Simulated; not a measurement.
# Ba2CaOsO6, PBE: a self-consistent calculation at fixed positions

Program: an electronic-structure code (development build), plane waves with its own PAW datasets. The cell is a slab in vacuum. It was generated, and needn't be a real material.

## Input

Lengths are in Å, energies in eV and positions fractional. Keys for the starting density, mixing and convergence are left out.

```yaml
crystal:
  lattice:
    - [5.973094, 0.0, 0.0]
    - [3.009851, 5.079453, 0.0]
    - [0.0, 0.0, 15.719982]
  atoms:
    - { symbol: Ba, position: [0.374817, 0.394454, 0.092157] }
    - { symbol: Ba, position: [0.108532, 0.024346, 0.265544] }
    - { symbol: Ca, position: [0.668672, 0.791164, 0.184322] }
    - { symbol: Os, position: [0.980427, 0.072743, 0.032921] }
    - { symbol: O, position: [0.853795, 0.342983, 0.116007] }
    - { symbol: O, position: [0.355468, 0.899687, 0.081479] }
    - { symbol: O, position: [0.498305, 0.102748, 0.265983] }
    - { symbol: O, position: [0.116987, 0.518078, 0.262919] }
    - { symbol: O, position: [0.524896, 0.584189, 0.281079] }
    - { symbol: O, position: [0.857612, 0.922894, 0.123378] }
kpoints:
  mp_grid: { grid: [4, 4, 1], shift: [0.5, 0.0, 0.0] }
magnetization:
  spin_polarized: false
scf:
  occupations: { method: fermi_dirac, width: 0.0206 }
  lower_state_search: "off"
hamiltonian:
  pseudopotentials: { kind: paw }
  xc: pbe
basis:
  ecutwfc: 420
```

## Result

- Free energy: -28497.9931 eV per cell, -2849.7993 eV per atom (its zero depends on the PAW datasets)
- Energy extrapolated to zero smearing: -28497.9746 eV per cell
- Valence electrons: 82
- k-points at the start of the run: 8
- Spin: not polarised

Electrons near each atom are the smooth valence density's integral over a sphere (radii in Å: Ba 1.40, Ca 1.40, Os 1.40, O 0.95). The spheres may overlap, only waves up to 11 Å⁻¹ are summed, and the values aren't ionic charges.

| Atom | Electrons |
|---|---|
| Ba 1 | 7.33 |
| Ba 2 | 7.37 |
| Ca 3 | 9.12 |
| Os 4 | 14.85 |
| O 5 | 5.59 |
| O 6 | 5.53 |
| O 7 | 5.42 |
| O 8 | 5.29 |
| O 9 | 5.36 |
| O 10 | 5.66 |

Long-wave Fourier components of the smooth valence density, as its integral over the cell times exp(-iG·r), in electrons:

| h k l | d, Å | Re | Im |
|---|---|---|---|
| 0 0 1 | 15.720 | 37.7 | -55.7 |
| 0 0 2 | 7.860 | -10.8 | -30.5 |
| 0 0 3 | 5.240 | 3.07 | -3.91 |
| 1 1 0 | 5.159 | 8.53 | -5.97 |
| 1 0 0 | 5.139 | 5.61 | 1.35 |
| 0 1 0 | 5.080 | 15.2 | -1.67 |
| 1 1 1 | 4.902 | 8.49 | -2.26 |
| 1 1 -1 | 4.902 | 13.0 | -5.82 |
| 1 0 1 | 4.884 | 10.7 | 6.06 |
| 1 0 -1 | 4.884 | 8.91 | 1.34 |
| 0 1 1 | 4.833 | 16.2 | -9.82 |
| 0 1 -1 | 4.833 | 10.2 | 0.81 |
| 1 1 2 | 4.313 | 14.1 | -4.76 |
| 1 1 -2 | 4.313 | 16.6 | -1.47 |

This state isn't known to be the ground state.
